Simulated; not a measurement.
# Mg7N14Be14, a composed functional: a self-consistent calculation at fixed positions

Program: an electronic-structure code (development build), plane waves with its own PAW datasets. The cell is a slab in vacuum. It was generated, and needn't be a real material.

## Input

Lengths are in Å, energies in eV and positions fractional. Keys for the starting density, mixing and convergence are left out.

```yaml
crystal:
  lattice:
    - [2.870459, 0.0, 0.0]
    - [1.792238, 10.752255, 0.0]
    - [0.0, 0.0, 16.254434]
  atoms:
    - { symbol: Mg, position: [0.147665, 0.753769, 0.035283] }
    - { symbol: Mg, position: [0.42352, 0.283888, 0.106339] }
    - { symbol: Mg, position: [0.731229, 0.807783, 0.192928] }
    - { symbol: Mg, position: [0.927005, 0.331324, 0.259758] }
    - { symbol: Mg, position: [0.197747, 0.871701, 0.347072] }
    - { symbol: Mg, position: [0.400437, 0.384141, 0.408559] }
    - { symbol: Mg, position: [0.654732, 0.897177, 0.495542] }
    - { symbol: "N", position: [0.564362, 0.922792, 0.071233] }
    - { symbol: "N", position: [0.870766, 0.42587, 0.141253] }
    - { symbol: "N", position: [0.030451, 0.976803, 0.213948] }
    - { symbol: "N", position: [0.306346, 0.466691, 0.276183] }
    - { symbol: "N", position: [0.619157, 0.994428, 0.361327] }
    - { symbol: "N", position: [0.806139, 0.534486, 0.447338] }
    - { symbol: "N", position: [0.046696, 0.070878, 0.52182] }
    - { symbol: "N", position: [0.656384, 0.626057, 0.020876] }
    - { symbol: "N", position: [0.953392, 0.126598, 0.088102] }
    - { symbol: "N", position: [0.180027, 0.664464, 0.151877] }
    - { symbol: "N", position: [0.378694, 0.194585, 0.22535] }
    - { symbol: "N", position: [0.759764, 0.709864, 0.316965] }
    - { symbol: "N", position: [0.914535, 0.212113, 0.382803] }
    - { symbol: "N", position: [0.160652, 0.773263, 0.459954] }
    - { symbol: Be, position: [0.447038, 0.07035, 0.053197] }
    - { symbol: Be, position: [0.753048, 0.608878, 0.118711] }
    - { symbol: Be, position: [0.018977, 0.126729, 0.200157] }
    - { symbol: Be, position: [0.255231, 0.650397, 0.266671] }
    - { symbol: Be, position: [0.455115, 0.165072, 0.3318] }
    - { symbol: Be, position: [0.7786, 0.699989, 0.421066] }
    - { symbol: Be, position: [0.015206, 0.231254, 0.490477] }
    - { symbol: Be, position: [0.7552, 0.444579, 0.01345] }
    - { symbol: Be, position: [0.054431, 0.001253, 0.097611] }
    - { symbol: Be, position: [0.293174, 0.50369, 0.189689] }
    - { symbol: Be, position: [0.544044, 0.028083, 0.260066] }
    - { symbol: Be, position: [0.679005, 0.561089, 0.344206] }
    - { symbol: Be, position: [0.989216, 0.073183, 0.418366] }
    - { symbol: Be, position: [0.261714, 0.594455, 0.497361] }
kpoints:
  mp_grid: { grid: [6, 2, 1], shift: [0.0, 0.0, 0.0] }
magnetization:
  spin_polarized: false
scf:
  occupations: { method: fermi_dirac }
  lower_state_search: "off"
hamiltonian:
  pseudopotentials: { kind: paw }
  xc: { exchange: r2scan, correlation: pbe }
basis:
  ecutwfc: 500
```

## Result

- Free energy: -20198.2860 eV per cell, -577.0939 eV per atom (its zero depends on the PAW datasets)
- Energy extrapolated to zero smearing: -20198.1923 eV per cell
- Valence electrons: 168
- k-points at the start of the run: 8
- Spin: not polarised

Electrons near each atom are the smooth valence density's integral over a sphere (radii in Å: Mg 1.40, N 1.02, Be 1.31). The spheres may overlap, only waves up to 11 Å⁻¹ are summed, and the values aren't ionic charges.

| Atom | Electrons |
|---|---|
| Mg 1 | 9.64 |
| Mg 2 | 9.48 |
| Mg 3 | 9.53 |
| Mg 4 | 10.09 |
| Mg 5 | 9.95 |
| Mg 6 | 9.27 |
| Mg 7 | 9.46 |
| N 8 | 5.08 |
| N 9 | 5.00 |
| N 10 | 5.18 |
| N 11 | 5.16 |
| N 12 | 5.19 |
| N 13 | 5.10 |
| N 14 | 4.71 |
| N 15 | 4.90 |
| N 16 | 5.41 |
| N 17 | 5.25 |
| N 18 | 5.35 |
| N 19 | 5.19 |
| N 20 | 5.20 |
| N 21 | 5.13 |
| Be 22 | 4.14 |
| Be 23 | 4.28 |
| Be 24 | 4.69 |
| Be 25 | 3.28 |
| Be 26 | 3.61 |
| Be 27 | 3.91 |
| Be 28 | 2.24 |
| Be 29 | 1.52 |
| Be 30 | 5.22 |
| Be 31 | 4.18 |
| Be 32 | 4.09 |
| Be 33 | 3.11 |
| Be 34 | 3.89 |
| Be 35 | 2.44 |

Long-wave Fourier components of the smooth valence density, as the integral over the cell of the density times exp(-iG·r), in electrons:

| h k l | d, Å | Re | Im |
|---|---|---|---|
| 0 0 1 | 16.254 | -7.59 | -98.5 |
| 0 1 0 | 10.752 | 8.18 | 9.24 |
| 0 1 1 | 8.968 | -8.94 | 1.22 |
| 0 1 -1 | 8.968 | -5.63 | 2.43 |
| 0 0 2 | 8.127 | 8.41 | -3.92 |
| 0 1 2 | 6.484 | 4.12 | 10.8 |
| 0 1 -2 | 6.484 | 7.15 | 16.8 |
| 0 0 3 | 5.418 | -8.23 | -27.6 |
| 0 2 0 | 5.376 | -12.4 | 19.0 |
| 0 2 1 | 5.104 | 2.19 | -1.95 |
| 0 2 -1 | 5.104 | -29.3 | -22.4 |
| 0 1 3 | 4.838 | -1.71 | 4.92 |
| 0 1 -3 | 4.838 | -6.78 | 2.99 |
| 0 2 2 | 4.484 | -6.26 | 1.21 |

This state isn't known to be the ground state.
